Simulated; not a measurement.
# Pd4Bi4Te4, a composed functional: a self-consistent calculation at fixed positions

Program: an electronic-structure code (development build), plane waves with its own PAW datasets. The cell is a known structure type with other elements put in, then strained and with its atoms displaced. It was generated, and needn't be a real material.

## Input

Lengths are in Å, energies in eV and positions fractional. Keys for the starting density, mixing and convergence are left out.

```yaml
crystal:
  lattice:
    - [6.450561, -0.106647, 0.111222]
    - [-0.106647, 6.665068, -0.233201]
    - [0.111222, -0.233201, 6.632395]
  atoms:
    - { symbol: Pd, position: [0.02029, 0.022984, 0.997582] }
    - { symbol: Pd, position: [0.561761, 0.026215, 0.469395] }
    - { symbol: Pd, position: [0.517943, 0.48659, 0.012897] }
    - { symbol: Pd, position: [0.988338, 0.537137, 0.489177] }
    - { symbol: Bi, position: [0.613689, 0.593952, 0.665322] }
    - { symbol: Bi, position: [0.849462, 0.35597, 0.142212] }
    - { symbol: Bi, position: [0.089436, 0.868267, 0.372782] }
    - { symbol: Bi, position: [0.382516, 0.186905, 0.955666] }
    - { symbol: Te, position: [0.373412, 0.366102, 0.385378] }
    - { symbol: Te, position: [0.171962, 0.631452, 0.950645] }
    - { symbol: Te, position: [0.887243, 0.146972, 0.646206] }
    - { symbol: Te, position: [0.610874, 0.908445, 0.159553] }
kpoints:
  mp_grid: { grid: [3, 3, 3], shift: [0.5, 0.5, 0.5] }
magnetization:
  spin_polarized: false
scf:
  occupations: { method: gaussian, width: 0.0619 }
  lower_state_search: "off"
hamiltonian:
  pseudopotentials: { kind: paw }
  xc: { exchange: r2scan, correlation: pbe }
basis:
  ecutwfc: 500
```

## Result

- Free energy: -105552.5292 eV per cell, -8796.0441 eV per atom (its zero depends on the PAW datasets)
- Energy extrapolated to zero smearing: -105552.5247 eV per cell
- Valence electrons: 196
- k-points at the start of the run: 14
- Spin: not polarised

Electrons near each atom are the smooth valence density's integral over a sphere (radii in Å: Pd 1.40, Bi 1.40, Te 1.40). The spheres may overlap, only waves up to 11 Å⁻¹ are summed, and the values aren't ionic charges.

| Atom | Electrons |
|---|---|
| Pd 1 | 17.49 |
| Pd 2 | 17.74 |
| Pd 3 | 18.14 |
| Pd 4 | 17.49 |
| Bi 5 | 12.89 |
| Bi 6 | 12.94 |
| Bi 7 | 12.90 |
| Bi 8 | 13.26 |
| Te 9 | 14.24 |
| Te 10 | 14.22 |
| Te 11 | 14.25 |
| Te 12 | 14.51 |

Long-wave Fourier components of the smooth valence density, as its integral over the cell times exp(-iG·r), in electrons:

| h k l | d, Å | Re | Im |
|---|---|---|---|
| 0 1 0 | 6.650 | -3.43 | -11.7 |
| 0 0 1 | 6.617 | 6.99 | -15.5 |
| 1 0 0 | 6.446 | -2.88 | 6.17 |
| 0 1 -1 | 4.862 | -2.47 | 3.96 |
| 1 -1 0 | 4.701 | 2.31 | -0.13 |
| 1 0 1 | 4.694 | -8.48 | -7.52 |
| 1 1 0 | 4.559 | 11.4 | 14.9 |
| 1 0 -1 | 4.544 | -3.69 | -17.1 |
| 0 1 1 | 4.536 | -0.50 | -10.2 |
| 1 -1 1 | 3.971 | 19.3 | 8.88 |
| 1 1 -1 | 3.798 | 18.2 | -21.1 |
| 1 1 1 | 3.712 | 38.1 | 4.53 |
| 1 -1 -1 | 3.708 | 28.0 | -10.5 |
| 0 2 0 | 3.325 | 41.4 | -8.96 |

This state isn't known to be the ground state.
